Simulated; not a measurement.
# Na4Ag2Sb2, r2SCAN: a self-consistent calculation at fixed positions

Program: an electronic-structure code (development build), plane waves with its own PAW datasets. The cell is strained, with displaced atoms. It was generated, and needn't be a real material.

## Input

Lengths are in Å, energies in eV and positions fractional. Keys for the starting density, mixing and convergence are left out.

```yaml
crystal:
  lattice:
    - [4.417067, 3.791297, 0.006831]
    - [4.441801, -3.820378, -0.170988]
    - [0.101989, -0.129893, -5.677653]
  atoms:
    - { symbol: Na, position: [0.664624, 0.016579, 0.79284] }
    - { symbol: Na, position: [0.330239, 0.027607, 0.2271] }
    - { symbol: Na, position: [0.995218, 0.647744, 0.22335] }
    - { symbol: Na, position: [0.014577, 0.31984, 0.762346] }
    - { symbol: Ag, position: [0.478671, 0.54053, 0.986263] }
    - { symbol: Ag, position: [0.488704, 0.458176, 0.486129] }
    - { symbol: Sb, position: [0.24233, 0.825724, 0.742667] }
    - { symbol: Sb, position: [0.824208, 0.241572, 0.201695] }
kpoints:
  mp_grid: { grid: [3, 3, 3], shift: [0.0, 0.0, 0.5] }
magnetization:
  spin_polarized: false
scf:
  occupations: { method: gaussian, width: 0.29 }
  lower_state_search: "off"
hamiltonian:
  pseudopotentials: { kind: paw }
  xc: r2scan
basis:
  ecutwfc: 500
```

## Result

- Free energy: -34162.7787 eV per cell, -4270.3473 eV per atom (its zero depends on the PAW datasets)
- Energy extrapolated to zero smearing: -34162.7776 eV per cell
- Valence electrons: 104
- k-points at the start of the run: 14
- Spin: not polarised

Electrons near each atom are the smooth valence density's integral over a sphere (radii in Å: Na 1.40, Ag 1.40, Sb 1.40). The spheres may overlap, only waves up to 11 Å⁻¹ are summed, and the values aren't ionic charges.

| Atom | Electrons |
|---|---|
| Na 1 | 8.35 |
| Na 2 | 8.30 |
| Na 3 | 8.33 |
| Na 4 | 8.34 |
| Ag 5 | 18.30 |
| Ag 6 | 18.06 |
| Sb 7 | 13.35 |
| Sb 8 | 13.29 |

Long-wave Fourier components of the smooth valence density, as the integral over the cell of the density times exp(-iG·r), in electrons:

| h k l | d, Å | Re | Im |
|---|---|---|---|
| 0 1 0 | 5.785 | -18.3 | -4.60 |
| 1 0 0 | 5.754 | -19.0 | -5.39 |
| 0 0 1 | 5.670 | 8.46 | 0.43 |
| 1 1 0 | 4.427 | 34.9 | -5.85 |
| 0 1 1 | 4.174 | -7.42 | 9.76 |
| 1 0 -1 | 4.062 | -7.08 | 7.55 |
| 1 0 1 | 4.016 | 10.7 | -0.98 |
| 0 1 -1 | 3.935 | 10.7 | -1.60 |
| 1 -1 0 | 3.803 | -4.04 | 2.57 |
| 1 1 1 | 3.553 | 1.34 | -3.22 |
| 1 1 -1 | 3.430 | -0.18 | -8.47 |
| 1 -1 -1 | 3.228 | 9.82 | 9.87 |
| 1 -1 1 | 3.093 | -19.9 | 8.46 |
| 0 2 0 | 2.892 | 14.4 | 1.47 |

This state isn't known to be the ground state.
